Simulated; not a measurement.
# Co2Mg4, LDA with spin-orbit coupling: a self-consistent calculation at fixed positions

Program: an electronic-structure code (development build), plane waves with its own PAW datasets. The cell is a known structure type with other elements put in, at an estimated volume. It was generated, and needn't be a real material.

## Input

Lengths are in Å, energies in eV and positions fractional. Keys for the starting density, mixing and convergence are left out.

```yaml
crystal:
  lattice:
    - [3.00846453, 0.0, 0.0]
    - [-1.50423176, 2.60540757, 0.0]
    - [-3.00846352, 1.73693906, 10.10802351]
  atoms:
    - { symbol: Co, position: [0.0, 0.0, 0.0], spin: 3, spin_axis: [-0.28147, 0.16251, 0.94571] }
    - { symbol: Co, position: [0.0, 0.0, 0.5], spin: 3, spin_axis: [-0.28147, 0.16251, 0.94571] }
    - { symbol: Mg, position: [0.25, 0.75, 0.375] }
    - { symbol: Mg, position: [0.25, 0.75, 0.875] }
    - { symbol: Mg, position: [0.75, 0.25, 0.125] }
    - { symbol: Mg, position: [0.75, 0.25, 0.625] }
kpoints:
  mp_grid: { grid: [7, 7, 2], shift: [0.5, 0.5, 0.5] }
magnetization:
  noncollinear: true
  spin_orbit: true
scf:
  occupations: { method: methfessel_paxton, width: 0.0256 }
hamiltonian:
  pseudopotentials: { kind: paw_fr }
  xc: lda
basis:
  ecutwfc: 420
```

## Result

- Free energy: -17726.4910 eV per cell, -2954.4152 eV per atom (its zero depends on the PAW datasets)
- Energy extrapolated to zero smearing: -17726.4910 eV per cell
- Valence electrons: 74
- k-points at the start of the run: 49
- Spin: spinor wavefunctions
- Total spin moment of the cell: about (0.0, 0.0, 0.0) μB

Electrons near each atom are the smooth valence density's integral over a sphere (radii in Å: Co 1.39, Mg 1.40). The spheres may overlap, only waves up to 11 Å⁻¹ are summed, and the values aren't ionic charges. The spin moments are the program's own, under a smooth weight round each atom that overlaps its neighbours', so an atom can show some of a neighbour's spin and they needn't add up to the total.

| Atom | Electrons | Spin moment (x, y, z), μB |
|---|---|---|
| Co 1 | 17.35 | -0.01, 0.00, 0.02 |
| Co 2 | 17.35 | -0.01, 0.00, 0.02 |
| Mg 3 | 9.94 | 0.00, 0.00, 0.00 |
| Mg 4 | 9.94 | 0.00, 0.00, 0.00 |
| Mg 5 | 9.94 | 0.00, 0.00, 0.00 |
| Mg 6 | 9.94 | 0.00, 0.00, 0.00 |

Long-wave Fourier components of the smooth valence density, as its integral over the cell times exp(-iG·r), in electrons:

| h k l | d, Å | Re | Im |
|---|---|---|---|
| 0 0 2 | 5.054 | 30.7 | 0.00 |
| 0 1 0 | 2.568 | 23.3 | 0.00 |
| 1 0 0 | 2.568 | 23.3 | 0.00 |
| 1 -1 -2 | 2.568 | 23.2 | 0.00 |
| 0 0 4 | 2.527 | -3.40 | 0.00 |
| 0 1 2 | 2.464 | -3.22 | 0.00 |
| 1 0 -2 | 2.464 | -3.22 | 0.00 |
| 1 -1 0 | 2.464 | -3.20 | 0.00 |
| 0 1 -2 | 2.147 | 44.2 | 0.00 |
| 1 0 2 | 2.147 | 44.2 | 0.00 |
| 1 -1 -4 | 2.147 | 44.2 | 0.00 |
| 0 1 4 | 1.976 | 18.9 | 0.00 |
| 1 0 -4 | 1.976 | 18.9 | 0.00 |
| 1 -1 2 | 1.976 | 18.9 | 0.00 |

This state isn't known to be the ground state.
